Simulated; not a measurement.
# RhTiSn, PBEsol: a self-consistent calculation at fixed positions

Program: an electronic-structure code (development build), plane waves with its own PAW datasets. The cell is a known structure type with other elements put in, then strained and with its atoms displaced. It was generated, and needn't be a real material.

## Input

Lengths are in Å, energies in eV and positions fractional. Keys for the starting density, mixing and convergence are left out.

```yaml
crystal:
  lattice:
    - [0.013007, 3.041388, 2.956389]
    - [3.009875, 0.045003, 2.924393]
    - [3.023262, 3.022779, 0.031615]
  atoms:
    - { symbol: Rh, position: [0.984481, 0.981425, 0.998404] }
    - { symbol: Ti, position: [0.265078, 0.23093, 0.247274] }
    - { symbol: Sn, position: [0.507145, 0.515272, 0.487613] }
kpoints:
  mp_grid: { grid: [5, 5, 5], shift: [0.0, 0.5, 0.0] }
magnetization:
  spin_polarized: false
scf:
  occupations: { method: gaussian, width: 0.015 }
  lower_state_search: "off"
hamiltonian:
  pseudopotentials: { kind: paw }
  xc: pbesol
basis:
  ecutwfc: 420
```

## Result

- Free energy: -14762.3283 eV per cell, -4920.7761 eV per atom (its zero depends on the PAW datasets)
- Energy extrapolated to zero smearing: -14762.3280 eV per cell
- Valence electrons: 43
- k-points at the start of the run: 63
- Spin: not polarised

Electrons near each atom are the smooth valence density's integral over a sphere (radii in Å: Rh 1.40, Ti 1.40, Sn 1.40). The spheres may overlap, only waves up to 11 Å⁻¹ are summed, and the values aren't ionic charges.

| Atom | Electrons |
|---|---|
| Rh 1 | 16.38 |
| Ti 2 | 11.45 |
| Sn 3 | 12.64 |

Long-wave Fourier components of the smooth valence density, as its integral over the cell times exp(-iG·r), in electrons:

| h k l | d, Å | Re | Im |
|---|---|---|---|
| 1 1 1 | 3.476 | 2.15 | 11.4 |
| 1 0 0 | 3.457 | 1.96 | -6.46 |
| 0 0 1 | 3.427 | 2.92 | -8.62 |
| 0 1 0 | 3.407 | 3.70 | -5.68 |
| 0 1 1 | 3.010 | 11.5 | 0.20 |
| 1 0 1 | 3.009 | 11.5 | 2.01 |
| 1 1 0 | 2.924 | 10.9 | 0.95 |
| 1 1 2 | 2.137 | 18.0 | 2.10 |
| 2 1 1 | 2.120 | 17.6 | 1.42 |
| 1 -1 0 | 2.119 | 17.8 | -0.94 |
| 1 0 -1 | 2.098 | 17.7 | -0.62 |
| 1 2 1 | 2.097 | 17.3 | 2.33 |
| 0 1 -1 | 2.075 | 17.4 | 0.32 |
| 2 1 2 | 1.825 | 0.64 | -2.20 |

This state isn't known to be the ground state.
